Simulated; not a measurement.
# MgK2H4, r2SCAN: a self-consistent calculation at fixed positions

Program: an electronic-structure code (development build), plane waves with its own PAW datasets. The cell is a slab in vacuum. It was generated, and needn't be a real material.

## Input

Lengths are in Å, energies in eV and positions fractional. Keys for the starting density, mixing and convergence are left out.

```yaml
crystal:
  lattice:
    - [4.014777, 0.0, 0.0]
    - [2.006217, -6.917374, 0.0]
    - [0.0, 0.0, 20.30690537]
  atoms:
    - { symbol: Mg, position: [0.986488, 0.025272, 0.41857683] }
    - { symbol: K, position: [0.315838, 0.349491, 0.48423115] }
    - { symbol: K, position: [0.589745, 0.815221, 0.53957968] }
    - { symbol: H, position: [0.152714, 0.738228, 0.44523257] }
    - { symbol: H, position: [0.768039, 0.428587, 0.58142317] }
    - { symbol: H, position: [0.475544, 0.025922, 0.4203236] }
    - { symbol: H, position: [0.946729, 0.092822, 0.51310801] }
kpoints:
  mp_grid: { grid: [5, 3, 1], shift: [0.0, 0.0, 0.0] }
magnetization:
  spin_polarized: false
scf:
  occupations: { method: fermi_dirac, width: 0.0208 }
  lower_state_search: "off"
hamiltonian:
  pseudopotentials: { kind: paw }
  xc: r2scan
efield:
  axis: 3
  dipole_correction: true
basis:
  ecutwfc: 500
```

## Result

- Free energy: -5074.2376 eV per cell, -724.8911 eV per atom (its zero depends on the PAW datasets)
- Energy extrapolated to zero smearing: -5074.2376 eV per cell
- Valence electrons: 32
- k-points at the start of the run: 8
- Spin: not polarised

Electrons near each atom are the smooth valence density's integral over a sphere (radii in Å: Mg 1.40, K 1.40, H 0.66). The spheres may overlap, only waves up to 11 Å⁻¹ are summed, and the values aren't ionic charges.

| Atom | Electrons |
|---|---|
| Mg 1 | 8.84 |
| K 2 | 7.85 |
| K 3 | 7.82 |
| H 4 | 0.62 |
| H 5 | 0.56 |
| H 6 | 0.64 |
| H 7 | 0.62 |

Long-wave Fourier components of the smooth valence density, as its integral over the cell times exp(-iG·r), in electrons:

| h k l | d, Å | Re | Im |
|---|---|---|---|
| 0 0 1 | 20.307 | -29.7 | -3.67 |
| 0 0 2 | 10.153 | 23.5 | 6.13 |
| 0 1 0 | 6.917 | 8.08 | -0.76 |
| 0 0 3 | 6.769 | -15.1 | -6.63 |
| 0 1 1 | 6.548 | -9.16 | -3.34 |
| 0 1 -1 | 6.548 | -4.63 | 4.82 |
| 0 1 2 | 5.717 | 7.95 | 5.98 |
| 0 1 -2 | 5.717 | -0.54 | -7.45 |
| 0 0 4 | 5.077 | 6.80 | 5.11 |
| 0 1 3 | 4.838 | -5.15 | -6.17 |
| 0 1 -3 | 4.838 | 6.26 | 7.83 |
| 0 1 4 | 4.093 | 1.83 | 3.77 |
| 0 1 -4 | 4.093 | -11.2 | -6.01 |
| 0 0 5 | 4.061 | -0.19 | -2.12 |

This state isn't known to be the ground state.
